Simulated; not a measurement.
# Ho3Fe9, r2SCAN: a self-consistent calculation at fixed positions

Program: an electronic-structure code (development build), plane waves with its own PAW datasets. The cell is a known structure type with other elements put in, at an estimated volume. It was generated, and needn't be a real material.

## Input

Lengths are in Å, energies in eV and positions fractional. Keys for the starting density, mixing and convergence are left out.

```yaml
crystal:
  lattice:
    - [5.117869, 0.0, 0.0]
    - [-2.558934, 4.432207, 0.0]
    - [0.0, -2.954801, 8.297645]
  atoms:
    - { symbol: Ho, position: [0.0, 0.0, 0.0] }
    - { symbol: Fe, position: [0.331, 0.662, 0.993] }
    - { symbol: Fe, position: [0.669, 0.338, 0.007] }
    - { symbol: Ho, position: [0.1414, 0.2828, 0.4242] }
    - { symbol: Ho, position: [0.8586, 0.7172, 0.5758] }
    - { symbol: Fe, position: [0.605, 0.632, 0.237] }
    - { symbol: Fe, position: [0.605, 0.21, 0.237] }
    - { symbol: Fe, position: [0.027, 0.632, 0.237] }
    - { symbol: Fe, position: [0.395, 0.368, 0.763] }
    - { symbol: Fe, position: [0.973, 0.368, 0.763] }
    - { symbol: Fe, position: [0.395, 0.79, 0.763] }
    - { symbol: Fe, position: [0.5, 0.0, 0.5] }
kpoints:
  mp_grid: { grid: [4, 4, 2], shift: [0.0, 0.0, 0.0] }
magnetization:
  spin_polarized: false
scf:
  occupations: { method: fermi_dirac }
hamiltonian:
  pseudopotentials: { kind: paw }
  xc: r2scan
basis:
  ecutwfc: 500
```

## Result

- Free energy: -74346.5656 eV per cell, -6195.5471 eV per atom (its zero depends on the PAW datasets)
- Energy extrapolated to zero smearing: -74345.7671 eV per cell
- Valence electrons: 207
- k-points at the start of the run: 20 (the crystal's symmetry wasn't imposed)
- Spin: not polarised

Electrons near each atom are the smooth valence density's integral over a sphere (radii in Å: Ho 1.40, Fe 1.40). The spheres may overlap, only waves up to 11 Å⁻¹ are summed, and the values aren't ionic charges.

| Atom | Electrons |
|---|---|
| Ho 1 | 18.91 |
| Fe 2 | 15.95 |
| Fe 3 | 15.95 |
| Ho 4 | 19.02 |
| Ho 5 | 19.02 |
| Fe 6 | 16.10 |
| Fe 7 | 16.10 |
| Fe 8 | 16.10 |
| Fe 9 | 16.10 |
| Fe 10 | 16.10 |
| Fe 11 | 16.10 |
| Fe 12 | 15.50 |

Long-wave Fourier components of the smooth valence density, as its integral over the cell times exp(-iG·r), in electrons:

| h k l | d, Å | Re | Im |
|---|---|---|---|
| 0 0 1 | 8.298 | 7.45 | 0.00 |
| 0 1 -1 | 4.364 | -5.23 | 0.00 |
| 1 0 0 | 4.364 | -5.23 | 0.00 |
| 1 -1 0 | 4.364 | -5.23 | 0.00 |
| 0 1 0 | 4.175 | -20.5 | 0.00 |
| 1 0 -1 | 4.175 | -20.5 | 0.00 |
| 1 -1 1 | 4.175 | -20.5 | 0.00 |
| 0 0 2 | 4.149 | -3.82 | 0.00 |
| 1 0 1 | 3.610 | 14.1 | 0.00 |
| 0 1 -2 | 3.610 | 14.1 | 0.00 |
| 1 -1 -1 | 3.610 | 14.1 | 0.00 |
| 0 1 1 | 3.310 | -9.01 | 0.00 |
| 1 0 -2 | 3.310 | -9.01 | 0.00 |
| 1 -1 2 | 3.310 | -9.01 | 0.00 |

This state isn't known to be the ground state.
